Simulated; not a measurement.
# O8W2K4, PBE: a self-consistent calculation at fixed positions

Program: an electronic-structure code (development build), plane waves with its own PAW datasets. The cell matches entry 2107025 of the Crystallography Open Database, at 0.990 times its volume per atom.

## Input

Lengths are in Å, energies in eV and positions fractional. Keys for the starting density, mixing and convergence are left out.

```yaml
crystal:
  lattice:
    - [0.0, 6.084691, 0.0]
    - [6.174391, -3.042345, 0.0]
    - [3.298331, 0.0, -6.774588]
  atoms:
    - { symbol: O, position: [0.336, 0.672, 0.623] }
    - { symbol: O, position: [0.664, 0.328, 0.377] }
    - { symbol: W, position: [0.1755, 0.351, 0.7725] }
    - { symbol: W, position: [0.8245, 0.649, 0.2275] }
    - { symbol: O, position: [0.084, 0.168, 0.649] }
    - { symbol: O, position: [0.916, 0.832, 0.351] }
    - { symbol: O, position: [0.38, 0.282, 0.926] }
    - { symbol: O, position: [0.098, 0.718, 0.074] }
    - { symbol: O, position: [0.62, 0.718, 0.074] }
    - { symbol: O, position: [0.902, 0.282, 0.926] }
    - { symbol: K, position: [0.846, 0.692, 0.741] }
    - { symbol: K, position: [0.154, 0.308, 0.259] }
    - { symbol: K, position: [0.51, 0.02, 0.765] }
    - { symbol: K, position: [0.49, 0.98, 0.235] }
kpoints:
  mp_grid: { grid: [4, 3, 3], shift: [0.0, 0.5, 0.0] }
magnetization:
  spin_polarized: false
scf:
  occupations: { method: fermi_dirac }
  lower_state_search: "off"
hamiltonian:
  pseudopotentials: { kind: paw }
  xc: pbe
basis:
  ecutwfc: 420
```

## Result

- Free energy: -31471.4093 eV per cell, -2247.9578 eV per atom (its zero depends on the PAW datasets)
- Energy extrapolated to zero smearing: -31471.4093 eV per cell
- Valence electrons: 112
- k-points at the start of the run: 19
- Spin: not polarised

Electrons near each atom are the smooth valence density's integral over a sphere (radii in Å: O 0.95, W 1.40, K 1.40). The spheres may overlap, only waves up to 11 Å⁻¹ are summed, and the values aren't ionic charges.

| Atom | Electrons |
|---|---|
| O 1 | 5.72 |
| O 2 | 5.72 |
| W 3 | 14.15 |
| W 4 | 14.15 |
| O 5 | 5.78 |
| O 6 | 5.78 |
| O 7 | 5.74 |
| O 8 | 5.74 |
| O 9 | 5.74 |
| O 10 | 5.74 |
| K 11 | 7.85 |
| K 12 | 7.85 |
| K 13 | 7.85 |
| K 14 | 7.85 |

Long-wave Fourier components of the smooth valence density, as its integral over the cell times exp(-iG·r), in electrons:

| h k l | d, Å | Re | Im |
|---|---|---|---|
| 0 0 1 | 6.775 | 9.54 | 0.00 |
| 0 1 1 | 5.683 | 13.0 | 0.00 |
| 0 1 0 | 5.551 | -8.02 | 0.00 |
| 1 0 0 | 5.336 | 8.46 | 0.00 |
| 1 -1 0 | 5.336 | 8.46 | 0.00 |
| 1 0 1 | 4.700 | 16.3 | 0.00 |
| 1 -1 -1 | 4.700 | 16.3 | 0.00 |
| 1 -1 1 | 3.819 | -16.8 | 0.00 |
| 1 0 -1 | 3.819 | -16.8 | 0.00 |
| 0 1 2 | 3.700 | 20.4 | 0.00 |
| 0 1 -1 | 3.592 | -17.0 | 0.00 |
| 1 1 1 | 3.393 | -9.58 | 0.00 |
| 1 -2 -1 | 3.393 | -9.58 | 0.00 |
| 0 0 2 | 3.387 | -28.6 | 0.00 |

This state isn't known to be the ground state.
